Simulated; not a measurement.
# Sb2Ti2PCu, PBE +U: a self-consistent calculation at fixed positions

Program: an electronic-structure code (development build), plane waves with its own PAW datasets. The cell is a crystal's, with a point defect. It was generated, and needn't be a real material.

## Input

Lengths are in Å, energies in eV and positions fractional. Keys for the starting density, mixing and convergence are left out.

```yaml
crystal:
  lattice:
    - [3.875793, -0.001792, 0.008026]
    - [-0.001792, 3.890295, 0.002764]
    - [0.017682, 0.00609, 8.550854]
  atoms:
    - { symbol: Sb, position: [0.032579, 0.523713, 0.373212] }
    - { symbol: Sb, position: [0.531544, 0.034842, 0.612052] }
    - { symbol: Ti, position: [0.011094, 0.507954, 0.713697], spin: 1.0 }
    - { symbol: Ti, position: [0.489399, 0.966793, 0.282407], spin: -1.0 }
    - { symbol: P, position: [0.444845, 0.504841, 0.007685] }
    - { symbol: Cu, position: [0.970158, 0.011465, 0.988242], spin: -1.0 }
kpoints:
  mp_grid: { grid: [5, 5, 2], shift: [0.5, 0.0, 0.0] }
magnetization:
  spin_polarized: true
scf:
  occupations: { method: fermi_dirac, width: 0.017 }
hamiltonian:
  pseudopotentials: { kind: paw }
  xc: pbe
  hubbard:
    sites:
      - { species: Cu, l: d, u_eff: 6.13 }
      - { species: Ti, l: d, u_eff: 1.73 }
    projectors: all-electron-ortho-atomic
basis:
  ecutwfc: 420
```

## Result

- Free energy: -25345.4623 eV per cell, -4224.2437 eV per atom (its zero depends on the PAW datasets)
- Energy extrapolated to zero smearing: -25345.4603 eV per cell
- Valence electrons: 78
- k-points at the start of the run: 26
- Spin: collinear
- Total spin moment of the cell: about 0.9 μB

Electrons near each atom are the smooth valence density's integral over a sphere (radii in Å: Sb 1.40, Ti 1.40, P 1.39, Cu 1.40). The spheres may overlap, only waves up to 11 Å⁻¹ are summed, and the values aren't ionic charges. The spin moments are the program's own, from other spheres that don't overlap.

| Atom | Electrons | Spin moment, μB |
|---|---|---|
| Sb 1 | 13.25 | -0.01 |
| Sb 2 | 13.23 | -0.05 |
| Ti 3 | 10.64 | 0.81 |
| Ti 4 | 10.69 | 0.02 |
| P 5 | 4.12 | -0.02 |
| Cu 6 | 18.25 | 0.01 |

Long-wave Fourier components of the smooth valence density, as its integral over the cell times exp(-iG·r), in electrons:

| h k l | d, Å | Re | Im |
|---|---|---|---|
| 0 0 1 | 8.551 | -2.35 | 0.16 |
| 0 0 2 | 4.275 | 4.53 | 1.87 |
| 0 1 0 | 3.890 | 13.0 | 0.42 |
| 1 0 0 | 3.876 | 13.2 | 0.80 |
| 0 1 1 | 3.543 | 16.7 | -1.74 |
| 0 1 -1 | 3.539 | 8.96 | 0.01 |
| 1 0 1 | 3.536 | 10.5 | 5.89 |
| 1 0 -1 | 3.525 | 16.4 | -1.39 |
| 0 1 2 | 2.879 | 10.7 | -11.6 |
| 1 0 2 | 2.877 | 14.0 | 16.3 |
| 0 1 -2 | 2.875 | 17.6 | 5.63 |
| 1 0 -2 | 2.866 | 8.05 | -9.61 |
| 0 0 3 | 2.850 | 34.5 | 4.71 |
| 1 -1 0 | 2.747 | -15.0 | 5.48 |

This state isn't known to be the ground state.
